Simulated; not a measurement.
# I2Sb2Se4Mn2, PBE: a self-consistent calculation at fixed positions

Program: an electronic-structure code (development build), plane waves with its own PAW datasets. The cell is strained, with displaced atoms. It was generated, and needn't be a real material.

## Input

Lengths are in Å, energies in eV and positions fractional. Keys for the starting density, mixing and convergence are left out.

```yaml
crystal:
  lattice:
    - [0.039513, 4.10842, -0.01088]
    - [6.675251, -1.989011, 0.048863]
    - [0.159291, 0.029428, -10.666364]
  atoms:
    - { symbol: I, position: [0.430345, 0.777176, 0.927625] }
    - { symbol: I, position: [0.594072, 0.279, 0.093207] }
    - { symbol: Sb, position: [0.242227, 0.573277, 0.290891] }
    - { symbol: Sb, position: [0.758093, 0.464563, 0.67973] }
    - { symbol: Se, position: [0.081299, 0.125785, 0.748508] }
    - { symbol: Se, position: [0.924344, 0.855915, 0.255947] }
    - { symbol: Se, position: [0.398309, 0.707463, 0.563073] }
    - { symbol: Se, position: [0.648639, 0.295484, 0.440465] }
    - { symbol: Mn, position: [0.991308, 0.97495, 0.49884] }
    - { symbol: Mn, position: [0.953656, 0.993872, 0.006983] }
kpoints:
  mp_grid: { grid: [5, 3, 2], shift: [0.5, 0.0, 0.5] }
magnetization:
  spin_polarized: false
scf:
  occupations: { method: fermi_dirac }
  lower_state_search: "off"
hamiltonian:
  pseudopotentials: { kind: paw }
  xc: pbe
basis:
  ecutwfc: 420
```

## Result

- Free energy: -57665.7996 eV per cell, -5766.5800 eV per atom (its zero depends on the PAW datasets)
- Energy extrapolated to zero smearing: -57665.4914 eV per cell
- Valence electrons: 158
- k-points at the start of the run: 15
- Spin: not polarised

Electrons near each atom are the smooth valence density's integral over a sphere (radii in Å: I 1.40, Sb 1.40, Se 1.40, Mn 1.40). The spheres may overlap, only waves up to 11 Å⁻¹ are summed, and the values aren't ionic charges.

| Atom | Electrons |
|---|---|
| I 1 | 15.11 |
| I 2 | 15.04 |
| Sb 3 | 12.80 |
| Sb 4 | 12.79 |
| Se 5 | 14.74 |
| Se 6 | 14.90 |
| Se 7 | 14.87 |
| Se 8 | 14.79 |
| Mn 9 | 13.86 |
| Mn 10 | 14.16 |

Long-wave Fourier components of the smooth valence density, as its integral over the cell times exp(-iG·r), in electrons:

| h k l | d, Å | Re | Im |
|---|---|---|---|
| 0 0 1 | 10.667 | -11.0 | -3.12 |
| 0 1 0 | 6.694 | 14.0 | 6.70 |
| 0 1 1 | 5.691 | 19.7 | 1.82 |
| 0 1 -1 | 5.649 | 10.1 | -4.07 |
| 0 0 2 | 5.333 | 14.1 | -5.91 |
| 0 1 2 | 4.189 | 8.42 | 7.98 |
| 0 1 -2 | 4.154 | 26.8 | -5.41 |
| 1 0 0 | 3.949 | 7.46 | 7.98 |
| 1 -1 0 | 3.906 | 14.7 | -0.43 |
| 1 0 1 | 3.712 | 1.54 | -1.83 |
| 1 0 -1 | 3.694 | -8.22 | 0.56 |
| 1 -1 1 | 3.671 | -6.46 | 7.31 |
| 1 -1 -1 | 3.665 | 11.6 | 1.39 |
| 0 0 3 | 3.556 | 8.82 | 3.10 |

This state isn't known to be the ground state.
